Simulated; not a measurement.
# Sr4N6Co2, a composed functional: a self-consistent calculation at fixed positions

Program: an electronic-structure code (development build), plane waves with its own PAW datasets. The cell is a slab in vacuum. It was generated, and needn't be a real material.

## Input

Lengths are in Å, energies in eV and positions fractional. Keys for the starting density, mixing and convergence are left out.

```yaml
crystal:
  lattice:
    - [3.505973, 0.0, 0.0]
    - [1.359611, -11.145719, 0.0]
    - [0.0, 0.0, 23.33427517]
  atoms:
    - { symbol: Sr, position: [0.42411, 0.708033, 0.38675871] }
    - { symbol: Sr, position: [0.426482, 0.648846, 0.53848413] }
    - { symbol: Sr, position: [0.601428, 0.199347, 0.4896539] }
    - { symbol: Sr, position: [0.580762, 0.149868, 0.63572899] }
    - { symbol: "N", position: [0.995683, 0.61628, 0.46161305] }
    - { symbol: "N", position: [0.985417, 0.547335, 0.60941635] }
    - { symbol: "N", position: [0.991662, 0.312353, 0.42110918] }
    - { symbol: "N", position: [0.008519, 0.244641, 0.56060555] }
    - { symbol: Co, position: [0.011795, 0.472799, 0.43805867] }
    - { symbol: Co, position: [0.974853, 0.385379, 0.5878421] }
    - { symbol: "N", position: [0.50505, 0.499944, 0.36427101] }
    - { symbol: "N", position: [0.523104, 0.42893, 0.51247498] }
kpoints:
  mp_grid: { grid: [5, 2, 1], shift: [0.0, 0.0, 0.0] }
magnetization:
  spin_polarized: false
scf:
  occupations: { method: fermi_dirac }
  lower_state_search: "off"
hamiltonian:
  pseudopotentials: { kind: paw }
  xc: { exchange: r2scan, correlation: pbe }
efield:
  axis: 3
  dipole_correction: true
basis:
  ecutwfc: 500
```

## Result

- Free energy: -26777.0621 eV per cell, -2231.4218 eV per atom (its zero depends on the PAW datasets)
- Energy extrapolated to zero smearing: -26776.8563 eV per cell
- Valence electrons: 104
- k-points at the start of the run: 6
- Spin: not polarised

Electrons near each atom are the smooth valence density's integral over a sphere (radii in Å: Sr 1.40, N 1.02, Co 1.39). The spheres may overlap, only waves up to 11 Å⁻¹ are summed, and the values aren't ionic charges.

| Atom | Electrons |
|---|---|
| Sr 1 | 8.13 |
| Sr 2 | 8.13 |
| Sr 3 | 8.17 |
| Sr 4 | 8.01 |
| N 5 | 4.91 |
| N 6 | 4.51 |
| N 7 | 4.50 |
| N 8 | 4.95 |
| Co 9 | 17.14 |
| Co 10 | 17.15 |
| N 11 | 4.34 |
| N 12 | 4.41 |

Long-wave Fourier components of the smooth valence density, as its integral over the cell times exp(-iG·r), in electrons:

| h k l | d, Å | Re | Im |
|---|---|---|---|
| 0 0 1 | 23.334 | -89.2 | 3.22 |
| 0 0 2 | 11.667 | 52.7 | -4.06 |
| 0 1 0 | 11.146 | -48.2 | -20.7 |
| 0 1 1 | 10.057 | 55.6 | 23.9 |
| 0 1 -1 | 10.057 | 29.8 | 12.0 |
| 0 1 2 | 8.059 | -46.5 | -19.2 |
| 0 1 -2 | 8.059 | -9.88 | -3.64 |
| 0 0 3 | 7.778 | -12.5 | 1.97 |
| 0 1 3 | 6.378 | 23.4 | 9.10 |
| 0 1 -3 | 6.378 | -4.28 | -1.10 |
| 0 0 4 | 5.834 | -15.3 | 1.83 |
| 0 2 0 | 5.573 | 3.35 | -3.00 |
| 0 2 1 | 5.420 | -2.46 | -1.51 |
| 0 2 -1 | 5.420 | -2.76 | 4.75 |

This state isn't known to be the ground state.
